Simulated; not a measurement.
# Ba2Pd2K2O6, a composed functional: a self-consistent calculation at fixed positions

Program: an electronic-structure code (development build), plane waves with its own PAW datasets. The cell is a known structure type with other elements put in, at an estimated volume. It was generated, and needn't be a real material.

## Input

Lengths are in Å, energies in eV and positions fractional. Keys for the starting density, mixing and convergence are left out.

```yaml
crystal:
  lattice:
    - [0.0, 4.035186, 0.0]
    - [6.719737, -2.017593, 0.0]
    - [1.882571, 0.0, -7.31779]
  atoms:
    - { symbol: Ba, position: [0.65021, 0.30042, 0.92374] }
    - { symbol: Ba, position: [0.34979, 0.69958, 0.07626] }
    - { symbol: Pd, position: [0.00698, 0.01396, 0.22077] }
    - { symbol: Pd, position: [0.99302, 0.98604, 0.77923] }
    - { symbol: K, position: [0.35638, 0.71276, 0.5629] }
    - { symbol: K, position: [0.64362, 0.28724, 0.4371] }
    - { symbol: O, position: [0.8295, 0.659, 0.8691] }
    - { symbol: O, position: [0.1705, 0.341, 0.1309] }
    - { symbol: O, position: [0.4938, 0.9876, 0.8063] }
    - { symbol: O, position: [0.5062, 0.0124, 0.1937] }
    - { symbol: O, position: [0.1528, 0.3056, 0.7275] }
    - { symbol: O, position: [0.8472, 0.6944, 0.2725] }
kpoints:
  mp_grid: { grid: [5, 3, 3], shift: [0.0, 0.0, 0.0] }
magnetization:
  spin_polarized: false
scf:
  occupations: { method: fermi_dirac, width: 0.038 }
  lower_state_search: "off"
hamiltonian:
  pseudopotentials: { kind: paw }
  xc: { exchange: pbe, correlation: pbe }
basis:
  ecutwfc: 420
```

## Result

- Free energy: -32325.2460 eV per cell, -2693.7705 eV per atom (its zero depends on the PAW datasets)
- Energy extrapolated to zero smearing: -32325.2177 eV per cell
- Valence electrons: 110
- k-points at the start of the run: 23
- Spin: not polarised

Electrons near each atom are the smooth valence density's integral over a sphere (radii in Å: Ba 1.40, Pd 1.40, K 1.40, O 0.95). The spheres may overlap, only waves up to 11 Å⁻¹ are summed, and the values aren't ionic charges.

| Atom | Electrons |
|---|---|
| Ba 1 | 7.63 |
| Ba 2 | 7.63 |
| Pd 3 | 17.41 |
| Pd 4 | 17.41 |
| K 5 | 7.86 |
| K 6 | 7.86 |
| O 7 | 5.58 |
| O 8 | 5.58 |
| O 9 | 5.65 |
| O 10 | 5.65 |
| O 11 | 5.56 |
| O 12 | 5.56 |

Long-wave Fourier components of the smooth valence density, as its integral over the cell times exp(-iG·r), in electrons:

| h k l | d, Å | Re | Im |
|---|---|---|---|
| 0 0 1 | 7.318 | 16.2 | 0.00 |
| 0 1 0 | 6.508 | 25.0 | 0.00 |
| 0 1 1 | 5.606 | 5.93 | 0.00 |
| 0 1 -1 | 4.354 | 4.62 | 0.00 |
| 1 0 0 | 3.854 | 14.1 | 0.00 |
| 1 -1 0 | 3.854 | 14.1 | 0.00 |
| 0 0 2 | 3.659 | -28.6 | 0.00 |
| 0 1 2 | 3.595 | -28.4 | 0.00 |
| 1 0 1 | 3.519 | 6.51 | 0.00 |
| 1 -1 -1 | 3.519 | 6.51 | 0.00 |
| 1 0 -1 | 3.311 | 4.37 | 0.00 |
| 1 -1 1 | 3.311 | 4.37 | 0.00 |
| 0 2 1 | 3.293 | 3.43 | 0.00 |
| 0 2 0 | 3.254 | 5.88 | 0.00 |

This state isn't known to be the ground state.
